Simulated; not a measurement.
# Sr3Sb4Eu4, PBE: a self-consistent calculation at fixed positions

Program: an electronic-structure code (development build), plane waves with its own PAW datasets. The cell is a known structure type with other elements put in, then strained and with its atoms displaced. It was generated, and needn't be a real material.

## Input

Lengths are in Å, energies in eV and positions fractional. Keys for the starting density, mixing and convergence are left out.

```yaml
crystal:
  lattice:
    - [-0.010686, 5.183177, 0.070656]
    - [-0.040202, 0.10859, 8.025897]
    - [8.575549, 2.51995, -4.020074]
  atoms:
    - { symbol: Sr, position: [0.496971, 0.028199, 0.999783] }
    - { symbol: Sb, position: [0.01018, 0.291012, 0.979725] }
    - { symbol: Sb, position: [0.000271, 0.674858, 0.990217] }
    - { symbol: Sb, position: [0.353261, 0.253186, 0.435405] }
    - { symbol: Sb, position: [0.711945, 0.761877, 0.552649] }
    - { symbol: Sr, position: [0.362667, 0.609421, 0.271198] }
    - { symbol: Sr, position: [0.628726, 0.375381, 0.731674] }
    - { symbol: Eu, position: [0.786115, 0.385888, 0.361272] }
    - { symbol: Eu, position: [0.156731, 0.018064, 0.64991] }
    - { symbol: Eu, position: [0.818826, 0.012559, 0.354948] }
    - { symbol: Eu, position: [0.185622, 0.624726, 0.630844] }
kpoints:
  mp_grid: { grid: [4, 3, 2], shift: [0.5, 0.0, 0.0] }
magnetization:
  spin_polarized: false
scf:
  occupations: { method: fermi_dirac }
  lower_state_search: "off"
hamiltonian:
  pseudopotentials: { kind: paw }
  xc: pbe
basis:
  ecutwfc: 420
```

## Result

- Free energy: -71615.0936 eV per cell, -6510.4631 eV per atom (its zero depends on the PAW datasets)
- Energy extrapolated to zero smearing: -71613.5096 eV per cell
- Valence electrons: 158
- k-points at the start of the run: 12
- Spin: not polarised

Electrons near each atom are the smooth valence density's integral over a sphere (radii in Å: Sr 1.40, Sb 1.40, Eu 1.40). The spheres may overlap, only waves up to 11 Å⁻¹ are summed, and the values aren't ionic charges.

| Atom | Electrons |
|---|---|
| Sr 1 | 7.97 |
| Sb 2 | 13.16 |
| Sb 3 | 13.08 |
| Sb 4 | 13.49 |
| Sb 5 | 13.34 |
| Sr 6 | 8.05 |
| Sr 7 | 8.05 |
| Eu 8 | 15.14 |
| Eu 9 | 14.88 |
| Eu 10 | 14.90 |
| Eu 11 | 15.00 |

Long-wave Fourier components of the smooth valence density, as its integral over the cell times exp(-iG·r), in electrons:

| h k l | d, Å | Re | Im |
|---|---|---|---|
| 0 0 1 | 8.560 | -31.0 | 1.47 |
| 0 1 -1 | 7.293 | 8.79 | -3.17 |
| 0 1 0 | 7.238 | -5.13 | -5.32 |
| 1 0 0 | 4.965 | 18.6 | 2.72 |
| 1 0 1 | 4.954 | 34.1 | 3.09 |
| 0 1 -2 | 4.672 | -28.5 | 4.00 |
| 0 1 1 | 4.629 | -15.3 | -0.47 |
| 1 1 0 | 4.408 | 0.04 | 6.99 |
| 1 -1 1 | 4.300 | -9.07 | 3.86 |
| 0 0 2 | 4.280 | 23.3 | 5.90 |
| 0 2 -1 | 4.012 | -11.3 | -1.23 |
| 1 1 -1 | 3.933 | -16.9 | -3.12 |
| 1 1 1 | 3.905 | -5.31 | -7.19 |
| 1 -1 2 | 3.846 | -5.20 | -4.03 |

This state isn't known to be the ground state.
